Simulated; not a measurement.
# K4Br2Cd2, r2SCAN: a self-consistent calculation at fixed positions

Program: an electronic-structure code (development build), plane waves with its own PAW datasets. The cell is a known structure type with other elements put in, at an estimated volume. It was generated, and needn't be a real material.

## Input

Lengths are in Å, energies in eV and positions fractional. Keys for the starting density, mixing and convergence are left out.

```yaml
crystal:
  lattice:
    - [-6.516197, 0.0, 0.0]
    - [0.0, -4.339759, 5.526861]
    - [0.0, 4.339759, 5.526861]
  atoms:
    - { symbol: K, position: [0.75, 0.3213, 0.0147] }
    - { symbol: K, position: [0.25, 0.0147, 0.3213] }
    - { symbol: K, position: [0.75, 0.9547, 0.6869] }
    - { symbol: K, position: [0.25, 0.6869, 0.9547] }
    - { symbol: Br, position: [0.75, 0.7719, 0.2281] }
    - { symbol: Br, position: [0.25, 0.2281, 0.7719] }
    - { symbol: Cd, position: [0.0, 0.4907, 0.4907] }
    - { symbol: Cd, position: [0.5, 0.4907, 0.4907] }
kpoints:
  mp_grid: { grid: [3, 3, 3], shift: [0.5, 0.5, 0.5] }
magnetization:
  spin_polarized: false
scf:
  occupations: { method: fermi_dirac }
  lower_state_search: "off"
hamiltonian:
  pseudopotentials: { kind: paw }
  xc: r2scan
basis:
  ecutwfc: 500
```

## Result

- Free energy: -28296.5771 eV per cell, -3537.0721 eV per atom (its zero depends on the PAW datasets)
- Energy extrapolated to zero smearing: -28296.5129 eV per cell
- Valence electrons: 90
- k-points at the start of the run: 8
- Spin: not polarised

Electrons near each atom are the smooth valence density's integral over a sphere (radii in Å: K 1.40, Br 1.40, Cd 1.40). The spheres may overlap, only waves up to 11 Å⁻¹ are summed, and the values aren't ionic charges.

| Atom | Electrons |
|---|---|
| K 1 | 7.80 |
| K 2 | 7.80 |
| K 3 | 7.80 |
| K 4 | 7.80 |
| Br 5 | 6.11 |
| Br 6 | 6.11 |
| Cd 7 | 18.65 |
| Cd 8 | 18.65 |

Long-wave Fourier components of the smooth valence density, as its integral over the cell times exp(-iG·r), in electrons:

| h k l | d, Å | Re | Im |
|---|---|---|---|
| 0 0 1 | 6.827 | -26.5 | -0.55 |
| 0 1 0 | 6.827 | -26.5 | -0.55 |
| 0 1 1 | 5.527 | 29.5 | 2.93 |
| 1 0 1 | 4.713 | 0.07 | 0.55 |
| 1 0 -1 | 4.713 | -0.07 | 0.55 |
| 1 1 0 | 4.713 | -0.07 | -0.55 |
| 1 -1 0 | 4.713 | 0.07 | -0.55 |
| 0 1 -1 | 4.340 | 18.0 | 0.00 |
| 1 1 -1 | 3.612 | 19.9 | 0.00 |
| 1 -1 1 | 3.612 | -19.9 | 0.00 |
| 0 0 2 | 3.413 | 24.7 | 5.75 |
| 0 2 0 | 3.413 | 24.7 | 5.75 |
| 0 1 2 | 3.392 | -40.8 | -6.61 |
| 0 2 1 | 3.392 | -40.8 | -6.61 |

This state isn't known to be the ground state.
